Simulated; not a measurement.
# ReBi2O6Ca, r2SCAN: a self-consistent calculation at fixed positions

Program: an electronic-structure code (development build), plane waves with its own PAW datasets. The cell is a known structure type with other elements put in, at an estimated volume. It was generated, and needn't be a real material.

## Input

Lengths are in Å, energies in eV and positions fractional. Keys for the starting density, mixing and convergence are left out.

```yaml
crystal:
  lattice:
    - [0.0, 5.730775, 0.0]
    - [5.730775, 0.0, 0.0]
    - [2.865388, 2.865388, -4.070084]
  atoms:
    - { symbol: Re, position: [0.0, 0.0, 0.0] }
    - { symbol: Bi, position: [0.75, 0.25, 0.5] }
    - { symbol: Bi, position: [0.25, 0.75, 0.5] }
    - { symbol: O, position: [0.257, 0.212, 0.0] }
    - { symbol: O, position: [0.212, 0.743, 0.0] }
    - { symbol: O, position: [0.743, 0.788, 0.0] }
    - { symbol: O, position: [0.788, 0.257, 0.0] }
    - { symbol: O, position: [0.231, 0.231, 0.538] }
    - { symbol: O, position: [0.769, 0.769, 0.462] }
    - { symbol: Ca, position: [0.5, 0.5, 0.0] }
kpoints:
  mp_grid: { grid: [4, 4, 5], shift: [0.0, 0.0, 0.0] }
magnetization:
  spin_polarized: false
scf:
  occupations: { method: fermi_dirac, width: 0.0189 }
  lower_state_search: "off"
hamiltonian:
  pseudopotentials: { kind: paw }
  xc: r2scan
basis:
  ecutwfc: 500
```

## Result

- Free energy: -40935.0049 eV per cell, -4093.5005 eV per atom (its zero depends on the PAW datasets)
- Energy extrapolated to zero smearing: -40935.0004 eV per cell
- Valence electrons: 91
- k-points at the start of the run: 42
- Spin: not polarised

Electrons near each atom are the smooth valence density's integral over a sphere (radii in Å: Re 1.40, Bi 1.40, O 0.95, Ca 1.40). The spheres may overlap, only waves up to 11 Å⁻¹ are summed, and the values aren't ionic charges.

| Atom | Electrons |
|---|---|
| Re 1 | 14.98 |
| Bi 2 | 12.44 |
| Bi 3 | 12.44 |
| O 4 | 5.73 |
| O 5 | 5.73 |
| O 6 | 5.73 |
| O 7 | 5.73 |
| O 8 | 5.74 |
| O 9 | 5.74 |
| Ca 10 | 9.09 |

Long-wave Fourier components of the smooth valence density, as its integral over the cell times exp(-iG·r), in electrons:

| h k l | d, Å | Re | Im |
|---|---|---|---|
| 0 1 0 | 4.686 | 6.93 | 0.00 |
| 0 1 1 | 4.686 | 6.94 | 0.00 |
| 1 0 0 | 4.686 | 6.93 | 0.00 |
| 1 0 1 | 4.686 | 6.93 | 0.00 |
| 0 0 1 | 4.070 | 7.89 | 0.00 |
| 1 1 1 | 4.052 | 7.42 | 0.00 |
| 1 -1 0 | 4.052 | 7.41 | 0.00 |
| 1 1 0 | 2.872 | 19.4 | 0.00 |
| 1 1 2 | 2.872 | 19.4 | 0.00 |
| 1 -1 1 | 2.872 | 19.4 | 0.00 |
| 1 -1 -1 | 2.872 | 19.4 | 0.00 |
| 0 2 1 | 2.865 | 20.2 | 0.00 |
| 2 0 1 | 2.865 | 20.2 | 0.00 |
| 0 1 2 | 2.452 | 0.43 | 0.00 |

This state isn't known to be the ground state.
